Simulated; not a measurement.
# PrZn, PBE: a self-consistent calculation at fixed positions

Program: an electronic-structure code (development build), plane waves with its own PAW datasets. The cell is a crystal's, with a point defect. It was generated, and needn't be a real material.

## Input

Lengths are in Å, energies in eV and positions fractional. Keys for the starting density, mixing and convergence are left out.

```yaml
crystal:
  lattice:
    - [3.749036, -0.053326, 0.041077]
    - [-0.053326, 3.727302, -0.061691]
    - [0.041077, -0.061691, 3.768147]
  atoms:
    - { symbol: Pr, position: [0.5056, 0.492376, 0.499156] }
    - { symbol: Zn, position: [0.98163, 0.97952, 0.992282] }
kpoints:
  mp_grid: { grid: [5, 5, 5], shift: [0.0, 0.5, 0.0] }
magnetization:
  spin_polarized: false
scf:
  occupations: { method: fermi_dirac }
  lower_state_search: "off"
hamiltonian:
  pseudopotentials: { kind: paw }
  xc: pbe
basis:
  ecutwfc: 420
```

## Result

- Free energy: -10253.5308 eV per cell, -5126.7654 eV per atom (its zero depends on the PAW datasets)
- Energy extrapolated to zero smearing: -10253.2932 eV per cell
- Valence electrons: 25
- k-points at the start of the run: 63
- Spin: not polarised

Electrons near each atom are the smooth valence density's integral over a sphere (radii in Å: Pr 1.40, Zn 1.40). The spheres may overlap, only waves up to 11 Å⁻¹ are summed, and the values aren't ionic charges.

| Atom | Electrons |
|---|---|
| Pr 1 | 10.39 |
| Zn 2 | 11.17 |

Long-wave Fourier components of the smooth valence density, as its integral over the cell times exp(-iG·r), in electrons:

| h k l | d, Å | Re | Im |
|---|---|---|---|
| 0 0 1 | 3.766 | 2.14 | 0.42 |
| 1 0 0 | 3.747 | 2.11 | 1.36 |
| 0 1 0 | 3.725 | 2.12 | 0.87 |
| 0 1 -1 | 2.692 | 12.6 | 0.84 |
| 1 0 1 | 2.685 | 12.5 | 1.15 |
| 1 -1 0 | 2.679 | 12.5 | -0.49 |
| 1 0 -1 | 2.629 | 12.3 | 0.34 |
| 0 1 1 | 2.606 | 12.1 | 1.60 |
| 1 1 0 | 2.606 | 11.9 | 1.93 |
| 1 -1 1 | 2.224 | 3.53 | 0.50 |
| 1 1 -1 | 2.151 | 3.48 | 1.28 |
| 1 -1 -1 | 2.145 | 3.61 | -0.14 |
| 1 1 1 | 2.135 | 3.34 | 1.87 |
| 0 0 2 | 1.883 | 8.03 | 0.60 |

This state isn't known to be the ground state.
